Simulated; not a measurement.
# CrRb2Te6, r2SCAN: a self-consistent calculation at fixed positions

Program: an electronic-structure code (development build), plane waves with its own PAW datasets. The cell is a known structure type with other elements put in, at an estimated volume. It was generated, and needn't be a real material.

## Input

Lengths are in Å, energies in eV and positions fractional. Keys for the starting density, mixing and convergence are left out.

```yaml
crystal:
  lattice:
    - [0.0, 5.222203, 5.222203]
    - [5.222203, 0.0, 5.222203]
    - [5.222203, 5.222203, 0.0]
  atoms:
    - { symbol: Cr, position: [0.0, 0.0, 0.0] }
    - { symbol: Rb, position: [0.25, 0.25, 0.25] }
    - { symbol: Rb, position: [0.75, 0.75, 0.75] }
    - { symbol: Te, position: [0.798, 0.202, 0.202] }
    - { symbol: Te, position: [0.202, 0.798, 0.202] }
    - { symbol: Te, position: [0.202, 0.798, 0.798] }
    - { symbol: Te, position: [0.798, 0.202, 0.798] }
    - { symbol: Te, position: [0.202, 0.202, 0.798] }
    - { symbol: Te, position: [0.798, 0.798, 0.202] }
kpoints:
  mp_grid: { grid: [3, 3, 3], shift: [0.0, 0.0, 0.0] }
magnetization:
  spin_polarized: false
scf:
  occupations: { method: fermi_dirac, width: 0.1173 }
  lower_state_search: "off"
hamiltonian:
  pseudopotentials: { kind: paw }
  xc: r2scan
basis:
  ecutwfc: 500
```

## Result

- Free energy: -51895.9001 eV per cell, -5766.2111 eV per atom (its zero depends on the PAW datasets)
- Energy extrapolated to zero smearing: -51895.5738 eV per cell
- Valence electrons: 128
- k-points at the start of the run: 4
- Spin: not polarised

Electrons near each atom are the smooth valence density's integral over a sphere (radii in Å: Cr 1.40, Rb 1.40, Te 1.40). The spheres may overlap, only waves up to 11 Å⁻¹ are summed, and the values aren't ionic charges.

| Atom | Electrons |
|---|---|
| Cr 1 | 16.87 |
| Rb 2 | 7.47 |
| Rb 3 | 7.47 |
| Te 4 | 14.45 |
| Te 5 | 14.45 |
| Te 6 | 14.45 |
| Te 7 | 14.45 |
| Te 8 | 14.45 |
| Te 9 | 14.45 |

Long-wave Fourier components of the smooth valence density, as its integral over the cell times exp(-iG·r), in electrons:

| h k l | d, Å | Re | Im |
|---|---|---|---|
| 0 0 1 | 6.030 | 37.0 | 0.00 |
| 0 1 0 | 6.030 | 37.0 | 0.00 |
| 1 0 0 | 6.030 | 37.0 | 0.00 |
| 1 1 1 | 6.030 | 37.0 | 0.00 |
| 0 1 1 | 5.222 | 29.8 | 0.00 |
| 1 0 1 | 5.222 | 29.8 | 0.00 |
| 1 1 0 | 5.222 | 29.8 | 0.00 |
| 0 1 -1 | 3.693 | 7.00 | 0.00 |
| 1 0 -1 | 3.693 | 7.00 | 0.00 |
| 1 1 2 | 3.693 | 7.00 | 0.00 |
| 1 2 1 | 3.693 | 7.00 | 0.00 |
| 1 -1 0 | 3.693 | 7.00 | 0.00 |
| 2 1 1 | 3.693 | 7.00 | 0.00 |
| 0 1 2 | 3.149 | 6.32 | 0.00 |

This state isn't known to be the ground state.
